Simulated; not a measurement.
# Cl8Pa2, a composed functional: a self-consistent calculation at fixed positions

Program: an electronic-structure code (development build), plane waves with its own PAW datasets. The cell is a known structure type with other elements put in, then strained and with its atoms displaced. It was generated, and needn't be a real material.

## Input

Lengths are in Å, energies in eV and positions fractional. Keys for the starting density, mixing and convergence are left out.

```yaml
crystal:
  lattice:
    - [-4.12467, 4.126257, 3.746877]
    - [4.130144, -4.111766, 3.736877]
    - [4.133313, 4.120408, -3.730807]
  atoms:
    - { symbol: Cl, position: [0.36796, 0.812389, 0.561707] }
    - { symbol: Cl, position: [0.828604, 0.765906, 0.469031] }
    - { symbol: Cl, position: [0.754494, 0.79536, 0.945708] }
    - { symbol: Cl, position: [0.786453, 0.383703, 0.067966] }
    - { symbol: Cl, position: [0.641271, 0.206482, 0.456302] }
    - { symbol: Cl, position: [0.215059, 0.642642, 0.958555] }
    - { symbol: Cl, position: [0.279479, 0.205025, 0.052485] }
    - { symbol: Cl, position: [0.207068, 0.265506, 0.578196] }
    - { symbol: Pa, position: [0.110964, 0.879945, 0.25362] }
    - { symbol: Pa, position: [0.858118, 0.100744, 0.754614] }
kpoints:
  mp_grid: { grid: [2, 2, 2], shift: [0, 0, 0] }
magnetization:
  spin_polarized: false
scf:
  occupations: { method: fermi_dirac, width: 0.0558 }
hamiltonian:
  pseudopotentials: { kind: paw }
  xc: { preset: r2scan0, exx: 0.31 }
basis:
  ecutwfc: 500
```

## Result

The hybrid ran on the mesh above. Its free energy and density were then corrected to a 3×3×3 mesh, by adding the change that an r2SCAN run showed between the two meshes.

- Free energy: -35990.5777 eV per cell, -3599.0578 eV per atom (its zero depends on the PAW datasets)
- Valence electrons: 82
- k-points at the start of the run: 8
- Spin: not polarised

Electrons near each atom are the smooth valence density's integral over a sphere (radii in Å: Cl 1.28, Pa 1.40). The spheres may overlap, only waves up to 11 Å⁻¹ are summed, and the values aren't ionic charges.

| Atom | Electrons |
|---|---|
| Cl 1 | 6.33 |
| Cl 2 | 6.39 |
| Cl 3 | 6.39 |
| Cl 4 | 6.29 |
| Cl 5 | 6.29 |
| Cl 6 | 6.27 |
| Cl 7 | 6.28 |
| Cl 8 | 6.30 |
| Pa 9 | 9.58 |
| Pa 10 | 9.57 |

Long-wave Fourier components of the smooth valence density, as its integral over the cell times exp(-iG·r), in electrons:

| h k l | d, Å | Re | Im |
|---|---|---|---|
| 0 0 1 | 5.843 | 0.14 | 1.39 |
| 1 -1 0 | 5.831 | 2.28 | -2.38 |
| 1 0 0 | 5.553 | 11.0 | 0.95 |
| 0 1 0 | 5.551 | 13.0 | 1.18 |
| 1 0 -1 | 5.543 | 11.0 | 0.90 |
| 0 1 -1 | 5.531 | -13.3 | -1.21 |
| 1 -1 -1 | 4.132 | 19.9 | -1.43 |
| 1 -1 1 | 4.123 | -18.3 | 0.45 |
| 1 1 -1 | 3.742 | 0.81 | 0.85 |
| 0 1 1 | 3.319 | -2.85 | 1.51 |
| 1 0 1 | 3.317 | 0.04 | -1.15 |
| 2 -1 -1 | 3.311 | -0.45 | 1.75 |
| 1 0 -2 | 3.311 | -0.13 | -1.03 |
| 2 -1 0 | 3.311 | 4.73 | -0.83 |

This state isn't known to be the ground state.
